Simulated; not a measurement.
# Cu2O4Ga2, r2SCAN: a self-consistent calculation at fixed positions

Program: an electronic-structure code (development build), plane waves with its own PAW datasets. The cell matches entry 1531589 of the Crystallography Open Database, at 0.981 times its volume per atom.

## Input

Lengths are in Å, energies in eV and positions fractional. Keys for the starting density, mixing and convergence are left out.

```yaml
crystal:
  lattice:
    - [2.99179423, 0.0, 0.0]
    - [-1.49589712, 2.59096733, 0.0]
    - [0.0, 0.0, 11.36792382]
  atoms:
    - { symbol: Cu, position: [0.3333, 0.6667, 0.25] }
    - { symbol: Cu, position: [0.6666, 0.3333, 0.75] }
    - { symbol: O, position: [0.3333, 0.6667, 0.0882] }
    - { symbol: O, position: [0.6666, 0.3333, 0.5882] }
    - { symbol: O, position: [0.3333, 0.6667, 0.4118] }
    - { symbol: O, position: [0.6667, 0.3334, 0.9118] }
    - { symbol: Ga, position: [0.0, 0.0, 0.0] }
    - { symbol: Ga, position: [0.0, 0.0, 0.5] }
kpoints:
  mp_grid: { grid: [7, 7, 2], shift: [0.0, 0.0, 0.0] }
magnetization:
  spin_polarized: true
scf:
  occupations: { method: fermi_dirac }
hamiltonian:
  pseudopotentials: { kind: paw }
  xc: r2scan
basis:
  ecutwfc: 500
```

## Result

- Free energy: -23119.0050 eV per cell, -2889.8756 eV per atom (its zero depends on the PAW datasets)
- Energy extrapolated to zero smearing: -23119.0048 eV per cell
- Valence electrons: 88
- k-points at the start of the run: 50
- Spin: collinear, with every site's spin moment under 0.01 μB

Electrons near each atom are the smooth valence density's integral over a sphere (radii in Å: Cu 1.40, O 0.95, Ga 1.40). The spheres may overlap, only waves up to 11 Å⁻¹ are summed, and the values aren't ionic charges.

| Atom | Electrons |
|---|---|
| Cu 1 | 18.97 |
| Cu 2 | 18.97 |
| O 3 | 5.80 |
| O 4 | 5.80 |
| O 5 | 5.80 |
| O 6 | 5.80 |
| Ga 7 | 12.80 |
| Ga 8 | 12.80 |

Long-wave Fourier components of the smooth valence density, as the integral over the cell of the density times exp(-iG·r), in electrons:

| h k l | d, Å | Re | Im |
|---|---|---|---|
| 0 0 2 | 5.684 | -2.21 | 0.00 |
| 0 0 4 | 2.842 | 35.6 | 0.00 |
| 1 -1 0 | 2.591 | -5.02 | -0.01 |
| 1 0 0 | 2.591 | -5.02 | -0.01 |
| 0 1 0 | 2.591 | -5.01 | 0.00 |
| 1 -1 1 | 2.526 | 30.3 | 0.01 |
| 1 -1 -1 | 2.526 | -30.3 | -0.01 |
| 1 0 1 | 2.526 | -30.3 | -0.01 |
| 1 0 -1 | 2.526 | 30.3 | 0.01 |
| 0 1 1 | 2.526 | 30.3 | 0.00 |
| 0 1 -1 | 2.526 | -30.3 | 0.00 |
| 1 -1 2 | 2.358 | 25.2 | 0.00 |
| 1 -1 -2 | 2.358 | 25.2 | 0.00 |
| 1 0 2 | 2.358 | 25.2 | 0.01 |

This state isn't known to be the ground state.
